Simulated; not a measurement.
# B15N16, r2SCAN: a self-consistent calculation at fixed positions

Program: an electronic-structure code (development build), plane waves with its own PAW datasets. The cell is a crystal's, with a point defect. It was generated, and needn't be a real material.

## Input

Lengths are in Å, energies in eV and positions fractional. Keys for the starting density, mixing and convergence are left out.

```yaml
crystal:
  lattice:
    - [-3.59331738, 3.59331738, 3.59331738]
    - [3.59331738, -3.59331738, 3.59331738]
    - [3.59331738, 3.59331738, -3.59331738]
  atoms:
    - { symbol: B, position: [0.0, 0.25, 0.75] }
    - { symbol: B, position: [0.0, 0.5, 0.5] }
    - { symbol: B, position: [0.0, 0.75, 0.25] }
    - { symbol: B, position: [0.25, 0.0, 0.75] }
    - { symbol: B, position: [0.25, 0.25, 0.5] }
    - { symbol: B, position: [0.25, 0.5, 0.25] }
    - { symbol: B, position: [0.25, 0.75, 0.0] }
    - { symbol: B, position: [0.5, 0.0, 0.5] }
    - { symbol: B, position: [0.5, 0.25, 0.25] }
    - { symbol: B, position: [0.5, 0.5, 0.0] }
    - { symbol: B, position: [0.5, 0.75, 0.75] }
    - { symbol: B, position: [0.75, 0.0, 0.25] }
    - { symbol: B, position: [0.75, 0.25, 0.0] }
    - { symbol: B, position: [0.75, 0.5, 0.75] }
    - { symbol: B, position: [0.75, 0.75, 0.5] }
    - { symbol: "N", position: [0.250002477, 0.250002477, 0.250002477], spin: 0.25 }
    - { symbol: "N", position: [0.25, 0.5, 0.0] }
    - { symbol: "N", position: [0.25, 0.75, 0.75] }
    - { symbol: "N", position: [0.25, 0.0, 0.5] }
    - { symbol: "N", position: [0.5, 0.25, 0.0] }
    - { symbol: "N", position: [0.5, 0.5, 0.75] }
    - { symbol: "N", position: [0.5, 0.75, 0.5] }
    - { symbol: "N", position: [0.5, 0.0, 0.25] }
    - { symbol: "N", position: [0.75, 0.25, 0.75] }
    - { symbol: "N", position: [0.75, 0.5, 0.5] }
    - { symbol: "N", position: [0.75, 0.75, 0.25] }
    - { symbol: "N", position: [0.749997523, 0.0, 0.0], spin: 0.25 }
    - { symbol: "N", position: [0.0, 0.25, 0.5] }
    - { symbol: "N", position: [0.0, 0.5, 0.25] }
    - { symbol: "N", position: [0.0, 0.749997523, 0.0], spin: 0.25 }
    - { symbol: "N", position: [0.0, 0.0, 0.749997523], spin: 0.25 }
kpoints:
  mp_grid: { grid: [4, 4, 4], shift: [0.0, 0.0, 0.0] }
magnetization:
  spin_polarized: true
scf:
  occupations: { method: fermi_dirac }
hamiltonian:
  pseudopotentials: { kind: paw }
  xc: r2scan
basis:
  ecutwfc: 500
total_charge: -2
```

## Result

- Free energy: -8514.7562 eV per cell, -274.6696 eV per atom (its zero depends on the PAW datasets)
- Energy extrapolated to zero smearing: -8514.6949 eV per cell
- Valence electrons: 127
- k-points at the start of the run: 8
- Spin: collinear
- Total spin moment of the cell: about 1.0 μB

Electrons near each atom are the smooth valence density's integral over a sphere (radii in Å: B 1.15, N 1.02). The spheres may overlap, only waves up to 11 Å⁻¹ are summed, and the values aren't ionic charges. The spin moments are the program's own, from other spheres that don't overlap.

| Atom | Electrons | Spin moment, μB |
|---|---|---|
| B 1 | 4.41 | 0.00 |
| B 2 | 4.42 | 0.00 |
| B 3 | 4.41 | 0.00 |
| B 4 | 4.41 | 0.00 |
| B 5 | 4.41 | 0.00 |
| B 6 | 4.41 | 0.00 |
| B 7 | 4.41 | 0.00 |
| B 8 | 4.42 | 0.00 |
| B 9 | 4.41 | 0.00 |
| B 10 | 4.42 | 0.00 |
| B 11 | 4.41 | 0.00 |
| B 12 | 4.41 | 0.00 |
| B 13 | 4.41 | 0.00 |
| B 14 | 4.41 | 0.00 |
| B 15 | 4.41 | 0.00 |
| N 16 | 5.37 | 0.14 |
| N 17 | 5.59 | 0.01 |
| N 18 | 5.59 | 0.01 |
| N 19 | 5.59 | 0.01 |
| N 20 | 5.59 | 0.01 |
| N 21 | 5.59 | 0.01 |
| N 22 | 5.59 | 0.01 |
| N 23 | 5.59 | 0.01 |
| N 24 | 5.59 | 0.01 |
| N 25 | 5.59 | 0.01 |
| N 26 | 5.59 | 0.01 |
| N 27 | 5.37 | 0.14 |
| N 28 | 5.59 | 0.01 |
| N 29 | 5.59 | 0.01 |
| N 30 | 5.37 | 0.14 |
| N 31 | 5.37 | 0.14 |

Long-wave Fourier components of the smooth valence density, as its integral over the cell times exp(-iG·r), in electrons:

| h k l | d, Å | Re | Im |
|---|---|---|---|
| 0 0 1 | 5.082 | -1.92 | 0.00 |
| 0 1 0 | 5.082 | -1.92 | 0.00 |
| 0 1 -1 | 5.082 | -1.92 | 0.00 |
| 1 0 0 | 5.082 | -1.92 | 0.00 |
| 1 0 -1 | 5.082 | -1.92 | 0.00 |
| 1 -1 0 | 5.082 | -1.92 | 0.00 |
| 1 1 -1 | 3.593 | -1.57 | 0.00 |
| 1 -1 1 | 3.593 | -1.57 | 0.00 |
| 1 -1 -1 | 3.593 | -1.57 | 0.00 |
| 0 1 1 | 2.934 | -1.16 | 0.11 |
| 0 1 -2 | 2.934 | -1.16 | 0.11 |
| 0 2 -1 | 2.934 | -1.16 | -0.11 |
| 1 0 1 | 2.934 | -1.16 | 0.11 |
| 1 0 -2 | 2.934 | -1.16 | 0.11 |

This state isn't known to be the ground state.
